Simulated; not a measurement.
# TmRh2Ge2, PBE: a self-consistent calculation at fixed positions

Program: an electronic-structure code (development build), plane waves with its own PAW datasets. The cell is strained, with displaced atoms. It was generated, and needn't be a real material.

## Input

Lengths are in Å, energies in eV and positions fractional. Keys for the starting density, mixing and convergence are left out.

```yaml
crystal:
  lattice:
    - [-0.05364, 4.164524, 0.045171]
    - [4.14373, -0.05364, 0.033257]
    - [2.00359, 1.999137, -5.094778]
  atoms:
    - { symbol: Tm, position: [0.987541, 0.011689, 0.012435] }
    - { symbol: Rh, position: [0.751453, 0.248425, 0.521049] }
    - { symbol: Rh, position: [0.218356, 0.707709, 0.516737] }
    - { symbol: Ge, position: [0.353178, 0.382772, 0.241932] }
    - { symbol: Ge, position: [0.651823, 0.599364, 0.723307] }
kpoints:
  mp_grid: { grid: [5, 5, 4], shift: [0.5, 0.5, 0.5] }
magnetization:
  spin_polarized: true
scf:
  occupations: { method: fermi_dirac }
hamiltonian:
  pseudopotentials: { kind: paw }
  xc: pbe
basis:
  ecutwfc: 420
```

## Result

- Free energy: -34310.3375 eV per cell, -6862.0675 eV per atom (its zero depends on the PAW datasets)
- Energy extrapolated to zero smearing: -34310.2061 eV per cell
- Valence electrons: 85
- k-points at the start of the run: 50
- Spin: collinear
- Total spin moment of the cell: about 1.4 μB

Electrons near each atom are the smooth valence density's integral over a sphere (radii in Å: Tm 1.40, Rh 1.40, Ge 1.40). The spheres may overlap, only waves up to 11 Å⁻¹ are summed, and the values aren't ionic charges. The spin moments are the program's own, from other spheres that don't overlap.

| Atom | Electrons | Spin moment, μB |
|---|---|---|
| Tm 1 | 20.82 | 1.36 |
| Rh 2 | 16.67 | 0.00 |
| Rh 3 | 16.59 | 0.00 |
| Ge 4 | 13.30 | 0.00 |
| Ge 5 | 13.90 | 0.00 |

Long-wave Fourier components of the smooth valence density, as its integral over the cell times exp(-iG·r), in electrons:

| h k l | d, Å | Re | Im |
|---|---|---|---|
| 0 0 1 | 5.133 | -10.4 | 1.73 |
| 1 0 0 | 3.888 | 7.50 | 1.85 |
| 0 1 0 | 3.864 | -2.48 | -2.75 |
| 1 0 1 | 3.828 | -2.00 | -1.49 |
| 0 1 1 | 3.820 | 8.62 | -4.72 |
| 1 -1 0 | 2.975 | 12.7 | 1.93 |
| 1 1 1 | 2.899 | 14.0 | -0.60 |
| 1 0 -1 | 2.672 | 27.8 | 0.01 |
| 0 1 -1 | 2.660 | 28.8 | -0.02 |
| 0 1 2 | 2.617 | 25.6 | 1.08 |
| 1 0 2 | 2.615 | 28.7 | 0.96 |
| 1 -1 -1 | 2.579 | 27.0 | 5.69 |
| 1 -1 1 | 2.570 | 35.9 | -1.78 |
| 0 0 2 | 2.566 | 14.8 | -10.4 |

This state isn't known to be the ground state. An open f shell has many self-consistent states, and a run often ends in a higher one.
